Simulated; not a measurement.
# FeF3Na, r2SCAN +U: a self-consistent calculation at fixed positions

Program: an electronic-structure code (development build), plane waves with its own PAW datasets. The cell is a known structure type with other elements put in, at an estimated volume. It was generated, and needn't be a real material.

## Input

Lengths are in Å, energies in eV and positions fractional. Keys for the starting density, mixing and convergence are left out.

```yaml
crystal:
  lattice:
    - [4.16479222, 0.0, 0.0]
    - [0.0, 4.16479222, 0.0]
    - [0.0, 0.0, 4.16479222]
  atoms:
    - { symbol: Fe, position: [0.0, 0.0, 0.0], spin: 4.0 }
    - { symbol: F, position: [0.5, 0.0, 0.0] }
    - { symbol: F, position: [0.0, 0.5, 0.0] }
    - { symbol: F, position: [0.0, 0.0, 0.5] }
    - { symbol: Na, position: [0.5, 0.5, 0.5] }
kpoints:
  mp_grid: { grid: [4, 4, 4], shift: [0.5, 0.5, 0.5] }
magnetization:
  spin_polarized: true
scf:
  occupations: { method: fermi_dirac }
hamiltonian:
  pseudopotentials: { kind: paw }
  xc: r2scan
  hubbard:
    projectors: all-electron-ortho-atomic
    sites: [{ species: Fe, l: d, u_eff: 2.92 }]
basis:
  ecutwfc: 500
```

## Result

- Free energy: -8407.1692 eV per cell, -1681.4338 eV per atom (its zero depends on the PAW datasets)
- Energy extrapolated to zero smearing: -8407.1692 eV per cell
- Valence electrons: 46
- k-points at the start of the run: 32 (the crystal's symmetry wasn't imposed)
- Spin: collinear
- Total spin moment of the cell: about 4.0 μB

Electrons near each atom are the smooth valence density's integral over a sphere (radii in Å: Fe 1.40, F 0.96, Na 1.40). The spheres may overlap, only waves up to 11 Å⁻¹ are summed, and the values aren't ionic charges. The spin moments are the program's own, from other spheres that don't overlap.

| Atom | Electrons | Spin moment, μB |
|---|---|---|
| Fe 1 | 15.27 | 3.52 |
| F 2 | 6.74 | 0.04 |
| F 3 | 6.74 | 0.05 |
| F 4 | 6.74 | 0.05 |
| Na 5 | 8.04 | 0.00 |

Eigenvalues of the Hubbard occupation matrices (spin up; spin down):

- Fe 1 3d: 0.99 0.99 1.00 1.00 1.00; 0.03 0.03 0.07 0.07 1.00

Long-wave Fourier components of the smooth valence density, as the integral over the cell of the density times exp(-iG·r), in electrons:

| h k l | d, Å | Re | Im |
|---|---|---|---|
| 0 0 1 | 4.165 | 11.9 | 0.00 |
| 0 1 0 | 4.165 | 11.9 | 0.00 |
| 1 0 0 | 4.165 | 11.8 | 0.00 |
| 0 1 1 | 2.945 | 12.2 | 0.00 |
| 0 1 -1 | 2.945 | 12.4 | 0.00 |
| 1 0 1 | 2.945 | 12.2 | 0.00 |
| 1 0 -1 | 2.945 | 12.2 | 0.00 |
| 1 1 0 | 2.945 | 12.2 | 0.00 |
| 1 -1 0 | 2.945 | 12.2 | 0.00 |
| 1 1 1 | 2.405 | -10.5 | 0.00 |
| 1 1 -1 | 2.405 | -10.4 | 0.00 |
| 1 -1 1 | 2.405 | -10.4 | 0.00 |
| 1 -1 -1 | 2.405 | -10.5 | 0.00 |
| 0 0 2 | 2.082 | 26.9 | 0.00 |

This state isn't known to be the ground state.
